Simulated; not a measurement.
# Pt3Nd3Ti3, a composed functional: a self-consistent calculation at fixed positions

Program: an electronic-structure code (development build), plane waves with its own PAW datasets. The cell is a known structure type with other elements put in, at an estimated volume. It was generated, and needn't be a real material.

## Input

Lengths are in Å, energies in eV and positions fractional. Keys for the starting density, mixing and convergence are left out.

```yaml
crystal:
  lattice:
    - [7.44072862, 0.0, 0.0]
    - [-3.72036381, 6.44386465, 0.0]
    - [0.0, 0.0, 4.0781993]
  atoms:
    - { symbol: Pt, position: [0.0, 0.0, 0.0] }
    - { symbol: Nd, position: [0.41444, 0.0, 0.0] }
    - { symbol: Nd, position: [0.58556, 0.58556, 0.0] }
    - { symbol: Nd, position: [0.0, 0.41444, 0.0] }
    - { symbol: Ti, position: [0.7612, 0.0, 0.5] }
    - { symbol: Ti, position: [0.2388, 0.2388, 0.5] }
    - { symbol: Ti, position: [0.0, 0.7612, 0.5] }
    - { symbol: Pt, position: [0.6667, 0.3333, 0.5] }
    - { symbol: Pt, position: [0.3333, 0.6667, 0.5] }
kpoints:
  mp_grid: { grid: [3, 3, 5], shift: [0.0, 0.0, 0.0] }
magnetization:
  spin_polarized: false
scf:
  occupations: { method: fermi_dirac }
  lower_state_search: "off"
hamiltonian:
  pseudopotentials: { kind: paw }
  xc:
    exchange: { pbe: { weight: 1.0, kappa: 1.037, mu: 0.2644 } }
    correlation: pbesol
basis:
  ecutwfc: 420
```

## Result

- Free energy: -67595.9139 eV per cell, -7510.6571 eV per atom (its zero depends on the PAW datasets)
- Energy extrapolated to zero smearing: -67594.9719 eV per cell
- Valence electrons: 132
- k-points at the start of the run: 12
- Spin: not polarised

Electrons near each atom are the smooth valence density's integral over a sphere (radii in Å: Pt 1.40, Nd 1.40, Ti 1.40). The spheres may overlap, only waves up to 11 Å⁻¹ are summed, and the values aren't ionic charges.

| Atom | Electrons |
|---|---|
| Pt 1 | 17.15 |
| Nd 2 | 11.62 |
| Nd 3 | 11.62 |
| Nd 4 | 11.62 |
| Ti 5 | 10.80 |
| Ti 6 | 10.80 |
| Ti 7 | 10.80 |
| Pt 8 | 17.05 |
| Pt 9 | 17.05 |

Long-wave Fourier components of the smooth valence density, as its integral over the cell times exp(-iG·r), in electrons:

| h k l | d, Å | Re | Im |
|---|---|---|---|
| 0 1 0 | 6.444 | 3.76 | 0.00 |
| 1 0 0 | 6.444 | 3.76 | 0.00 |
| 1 -1 0 | 6.444 | 3.74 | 0.00 |
| 0 0 1 | 4.078 | -13.6 | 0.00 |
| 1 1 0 | 3.720 | 21.2 | -0.22 |
| 1 -2 0 | 3.720 | 21.2 | -0.22 |
| 2 -1 0 | 3.720 | 21.2 | 0.22 |
| 0 1 1 | 3.446 | 9.74 | 0.00 |
| 0 1 -1 | 3.446 | 9.74 | 0.00 |
| 1 0 1 | 3.446 | 9.74 | 0.00 |
| 1 0 -1 | 3.446 | 9.74 | 0.00 |
| 1 -1 1 | 3.446 | 9.75 | 0.00 |
| 1 -1 -1 | 3.446 | 9.75 | 0.00 |
| 0 2 0 | 3.222 | 6.43 | 0.00 |

This state isn't known to be the ground state.
